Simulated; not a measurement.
# SbF2Rh2, r2SCAN with spin-orbit coupling: a self-consistent calculation at fixed positions

Program: an electronic-structure code (development build), plane waves with its own PAW datasets. The cell is a known structure type with other elements put in, at an estimated volume. It was generated, and needn't be a real material.

## Input

Lengths are in Å, energies in eV and positions fractional. Keys for the starting density, mixing and convergence are left out.

```yaml
crystal:
  lattice:
    - [0.0, 3.609164, 0.0]
    - [3.609164, 0.0, 0.0]
    - [1.804582, 1.804582, -6.160857]
  atoms:
    - { symbol: Sb, position: [0.0, 0.0, 0.0] }
    - { symbol: F, position: [0.25, 0.75, 0.5] }
    - { symbol: F, position: [0.75, 0.25, 0.5] }
    - { symbol: Rh, position: [0.344, 0.344, 0.312], spin: 1, spin_axis: [0.27061, 0.27061, -0.92387] }
    - { symbol: Rh, position: [0.656, 0.656, 0.688], spin: -1, spin_axis: [0.27061, 0.27061, -0.92387] }
kpoints:
  mp_grid: { grid: [5, 5, 3], shift: [0.0, 0.0, 0.5] }
magnetization:
  noncollinear: true
  spin_orbit: true
scf:
  occupations: { method: gaussian, width: 0.1213 }
hamiltonian:
  pseudopotentials: { kind: paw_fr }
  xc: r2scan
basis:
  ecutwfc: 500
```

## Result

- Free energy: -20920.0280 eV per cell, -4184.0056 eV per atom (its zero depends on the PAW datasets)
- Energy extrapolated to zero smearing: -20920.0099 eV per cell
- Valence electrons: 63
- k-points at the start of the run: 40
- Spin: spinor wavefunctions
- Total spin moment of the cell: about (0.0, 0.0, 0.0) μB

Electrons near each atom are the smooth valence density's integral over a sphere (radii in Å: Sb 1.40, F 0.96, Rh 1.40). The spheres may overlap, only waves up to 11 Å⁻¹ are summed, and the values aren't ionic charges. The spin moments are the program's own, under a smooth weight round each atom that overlaps its neighbours', so an atom can show some of a neighbour's spin and they needn't add up to the total.

| Atom | Electrons | Spin moment (x, y, z), μB |
|---|---|---|
| Sb 1 | 12.91 | 0.00, 0.00, 0.00 |
| F 2 | 6.80 | 0.00, 0.00, 0.00 |
| F 3 | 6.80 | 0.00, 0.00, 0.00 |
| Rh 4 | 15.93 | 0.43, 0.43, -1.46 |
| Rh 5 | 15.93 | -0.43, -0.43, 1.46 |

Long-wave Fourier components of the smooth valence density, as its integral over the cell times exp(-iG·r), in electrons:

| h k l | d, Å | Re | Im |
|---|---|---|---|
| 0 0 1 | 6.161 | -11.6 | 0.00 |
| 0 1 0 | 3.464 | -3.38 | 0.00 |
| 1 0 0 | 3.464 | -3.38 | 0.00 |
| 0 1 1 | 3.464 | -3.38 | 0.00 |
| 1 0 1 | 3.464 | -3.38 | 0.00 |
| 0 0 2 | 3.080 | 4.42 | 0.00 |
| 0 1 2 | 2.711 | 27.1 | 0.00 |
| 0 1 -1 | 2.711 | 27.1 | 0.00 |
| 1 0 2 | 2.711 | 27.1 | 0.00 |
| 1 0 -1 | 2.711 | 27.1 | 0.00 |
| 1 1 1 | 2.552 | 16.2 | 0.00 |
| 1 -1 0 | 2.552 | 16.2 | 0.00 |
| 1 1 0 | 2.358 | 9.94 | 0.00 |
| 1 -1 1 | 2.358 | 9.94 | 0.00 |

This state isn't known to be the ground state.
